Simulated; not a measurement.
# NdSr2Si2, revPBE: a self-consistent calculation at fixed positions

Program: an electronic-structure code (development build), plane waves with its own PAW datasets. The cell is a known structure type with other elements put in, then strained and with its atoms displaced. It was generated, and needn't be a real material.

## Input

Lengths are in Å, energies in eV and positions fractional. Keys for the starting density, mixing and convergence are left out.

```yaml
crystal:
  lattice:
    - [-0.048811, 4.785995, -0.011796]
    - [4.690734, -0.048811, 0.006424]
    - [2.313653, 2.382013, -5.470161]
  atoms:
    - { symbol: Nd, position: [0.996567, 0.995778, 0.019757] }
    - { symbol: Sr, position: [0.768061, 0.264899, 0.483936] }
    - { symbol: Sr, position: [0.248541, 0.755822, 0.480589] }
    - { symbol: Si, position: [0.331382, 0.349681, 0.278719] }
    - { symbol: Si, position: [0.66687, 0.665891, 0.694275] }
kpoints:
  mp_grid: { grid: [4, 4, 4], shift: [0.0, 0.5, 0.5] }
magnetization:
  spin_polarized: false
scf:
  occupations: { method: fermi_dirac }
  lower_state_search: "off"
hamiltonian:
  pseudopotentials: { kind: paw }
  xc: revpbe
basis:
  ecutwfc: 420
```

## Result

- Free energy: -15705.4448 eV per cell, -3141.0890 eV per atom (its zero depends on the PAW datasets)
- Energy extrapolated to zero smearing: -15705.0957 eV per cell
- Valence electrons: 42
- k-points at the start of the run: 32
- Spin: not polarised

Electrons near each atom are the smooth valence density's integral over a sphere (radii in Å: Nd 1.40, Sr 1.40, Si 1.40). The spheres may overlap, only waves up to 11 Å⁻¹ are summed, and the values aren't ionic charges.

| Atom | Electrons |
|---|---|
| Nd 1 | 11.47 |
| Sr 2 | 8.56 |
| Sr 3 | 8.55 |
| Si 4 | 3.47 |
| Si 5 | 3.40 |

Long-wave Fourier components of the smooth valence density, as its integral over the cell times exp(-iG·r), in electrons:

| h k l | d, Å | Re | Im |
|---|---|---|---|
| 0 0 1 | 5.467 | -6.08 | -3.17 |
| 1 0 1 | 4.392 | 5.01 | -1.34 |
| 1 0 0 | 4.376 | 7.91 | 0.14 |
| 0 1 0 | 4.314 | 6.41 | 0.39 |
| 0 1 1 | 4.306 | 6.67 | -0.99 |
| 1 -1 0 | 3.385 | -0.08 | -0.01 |
| 1 1 1 | 3.316 | -0.22 | -0.38 |
| 1 0 2 | 2.906 | 8.53 | -0.98 |
| 1 0 -1 | 2.893 | 7.71 | 0.87 |
| 1 -1 1 | 2.885 | 14.4 | 0.20 |
| 0 1 -1 | 2.882 | 8.20 | 0.66 |
| 0 1 2 | 2.874 | 7.35 | -1.22 |
| 1 -1 -1 | 2.871 | 14.1 | -0.07 |
| 1 1 2 | 2.837 | 14.3 | -0.36 |

This state isn't known to be the ground state.
